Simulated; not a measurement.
# Co4Pr4Sn2, PBE +U: a self-consistent calculation at fixed positions

Program: an electronic-structure code (development build), plane waves with its own PAW datasets. The cell is a known structure type with other elements put in, at an estimated volume. It was generated, and needn't be a real material.

## Input

Lengths are in Å, energies in eV and positions fractional. Keys for the starting density, mixing and convergence are left out.

```yaml
crystal:
  lattice:
    - [5.03232928, 2.94177531, 0.0]
    - [5.03232928, -2.94177531, 0.0]
    - [1.95353008, 0.0, -7.89977554]
  atoms:
    - { symbol: Co, position: [0.28106, 0.99858, 0.99405], spin: 3.0 }
    - { symbol: Co, position: [0.00142, 0.71894, 0.50595], spin: 3.0 }
    - { symbol: Co, position: [0.71894, 0.00142, 0.00595], spin: 3.0 }
    - { symbol: Co, position: [0.99858, 0.28106, 0.49405], spin: 3.0 }
    - { symbol: Pr, position: [0.50019, 0.20831, 0.64571], spin: 2.0 }
    - { symbol: Pr, position: [0.79169, 0.49981, 0.85429], spin: 2.0 }
    - { symbol: Pr, position: [0.49981, 0.79169, 0.35429], spin: 2.0 }
    - { symbol: Pr, position: [0.20831, 0.50019, 0.14571], spin: 2.0 }
    - { symbol: Sn, position: [0.1252, 0.8748, 0.75] }
    - { symbol: Sn, position: [0.8748, 0.1252, 0.25] }
kpoints:
  mp_grid: { grid: [4, 4, 3], shift: [0.0, 0.0, 0.5] }
magnetization:
  spin_polarized: true
scf:
  occupations: { method: fermi_dirac }
hamiltonian:
  pseudopotentials: { kind: paw }
  xc: pbe
  hubbard:
    projectors: all-electron-ortho-atomic
    sites:
      - { species: Co, l: d, u: 4.13, j: 0.84 }
      - { species: Pr, l: f, u: 4.03, j: 0.46 }
basis:
  ecutwfc: 420
```

## Result

- Free energy: -60286.1657 eV per cell, -6028.6166 eV per atom (its zero depends on the PAW datasets)
- Energy extrapolated to zero smearing: -60286.0215 eV per cell
- Valence electrons: 148
- k-points at the start of the run: 17
- Spin: collinear
- Total spin moment of the cell: about 3.4 μB

Electrons near each atom are the smooth valence density's integral over a sphere (radii in Å: Co 1.39, Pr 1.40, Sn 1.40). The spheres may overlap, only waves up to 11 Å⁻¹ are summed, and the values aren't ionic charges. The spin moments are the program's own, from other spheres that don't overlap.

| Atom | Electrons | Spin moment, μB |
|---|---|---|
| Co 1 | 16.40 | -1.81 |
| Co 2 | 16.40 | -1.81 |
| Co 3 | 16.40 | -1.81 |
| Co 4 | 16.40 | -1.81 |
| Pr 5 | 10.44 | 2.28 |
| Pr 6 | 10.44 | 2.28 |
| Pr 7 | 10.44 | 2.28 |
| Pr 8 | 10.44 | 2.28 |
| Sn 9 | 12.43 | -0.01 |
| Sn 10 | 12.43 | -0.01 |

Long-wave Fourier components of the smooth valence density, as its integral over the cell times exp(-iG·r), in electrons:

| h k l | d, Å | Re | Im |
|---|---|---|---|
| 1 0 0 | 5.040 | 26.6 | 0.00 |
| 0 1 0 | 5.040 | 26.6 | 0.00 |
| 1 1 0 | 4.885 | 1.76 | 0.00 |
| 0 1 1 | 4.510 | 18.8 | 0.00 |
| 1 0 1 | 4.510 | -18.8 | 0.00 |
| 1 0 -1 | 4.029 | -25.5 | 0.00 |
| 0 1 -1 | 4.029 | 25.5 | 0.00 |
| 0 0 2 | 3.950 | 28.4 | 0.00 |
| 1 1 2 | 3.511 | 2.51 | 0.00 |
| 1 0 2 | 3.315 | 1.15 | 0.00 |
| 0 1 2 | 3.315 | 1.15 | 0.00 |
| 1 -1 0 | 2.942 | -15.9 | 0.00 |
| 0 1 -2 | 2.937 | 19.0 | 0.00 |
| 1 0 -2 | 2.937 | 19.0 | 0.00 |

This state isn't known to be the ground state. An open f shell has many self-consistent states, and a run often ends in a higher one.
